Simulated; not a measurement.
# Se2LuK, r2SCANh: a self-consistent calculation at fixed positions

Program: an electronic-structure code (development build), plane waves with its own PAW datasets. The cell is a known structure type with other elements put in, then strained and with its atoms displaced. It was generated, and needn't be a real material.

## Input

Lengths are in Å, energies in eV and positions fractional. Keys for the starting density, mixing and convergence are left out.

```yaml
crystal:
  lattice:
    - [4.090947, 0.00417, -0.038537]
    - [-2.041862, 3.530292, 0.013676]
    - [-0.075865, -2.367223, 7.818946]
  atoms:
    - { symbol: Se, position: [0.236713, 0.464557, 0.68168] }
    - { symbol: Se, position: [0.778964, 0.557621, 0.295879] }
    - { symbol: Lu, position: [0.504792, 0.019657, 0.513473] }
    - { symbol: K, position: [0.909785, 0.89281, 0.989401] }
kpoints:
  mp_grid: { grid: [3, 3, 1], shift: [0, 0, 0] }
magnetization:
  spin_polarized: false
scf:
  occupations: { method: fermi_dirac }
hamiltonian:
  pseudopotentials: { kind: paw }
  xc: r2scanh
basis:
  ecutwfc: 500
```

## Result

The hybrid ran on the mesh above. Its free energy and density were then corrected to a 5×5×3 mesh, by adding the change that an r2SCAN run showed between the two meshes.

- Free energy: -27247.6450 eV per cell, -6811.9112 eV per atom (its zero depends on the PAW datasets)
- Valence electrons: 66
- k-points at the start of the run: 5
- Spin: not polarised

Electrons near each atom are the smooth valence density's integral over a sphere (radii in Å: Se 1.40, Lu 1.40, K 1.40). The spheres may overlap, only waves up to 11 Å⁻¹ are summed, and the values aren't ionic charges.

| Atom | Electrons |
|---|---|
| Se 1 | 15.29 |
| Se 2 | 15.13 |
| Lu 3 | 22.80 |
| K 4 | 7.85 |

Long-wave Fourier components of the smooth valence density, as its integral over the cell times exp(-iG·r), in electrons:

| h k l | d, Å | Re | Im |
|---|---|---|---|
| 0 0 1 | 7.814 | -25.8 | 1.66 |
| 0 0 2 | 3.907 | 6.22 | -5.15 |
| 1 -1 0 | 3.505 | -8.95 | -2.25 |
| 0 1 -1 | 3.494 | -12.2 | 3.78 |
| 1 0 0 | 3.494 | -10.5 | 3.45 |
| 1 0 -1 | 3.408 | 0.27 | 6.47 |
| 0 1 0 | 3.379 | -0.08 | 2.81 |
| 1 -1 1 | 3.372 | 0.78 | -2.16 |
| 1 -1 -1 | 3.048 | 41.3 | 1.20 |
| 0 1 -2 | 3.030 | 41.3 | -0.81 |
| 1 0 1 | 3.008 | 40.5 | 1.45 |
| 1 0 -2 | 2.851 | -0.65 | -2.49 |
| 0 1 1 | 2.817 | 0.04 | 6.63 |
| 1 -1 2 | 2.804 | -0.79 | 3.14 |

This state isn't known to be the ground state.
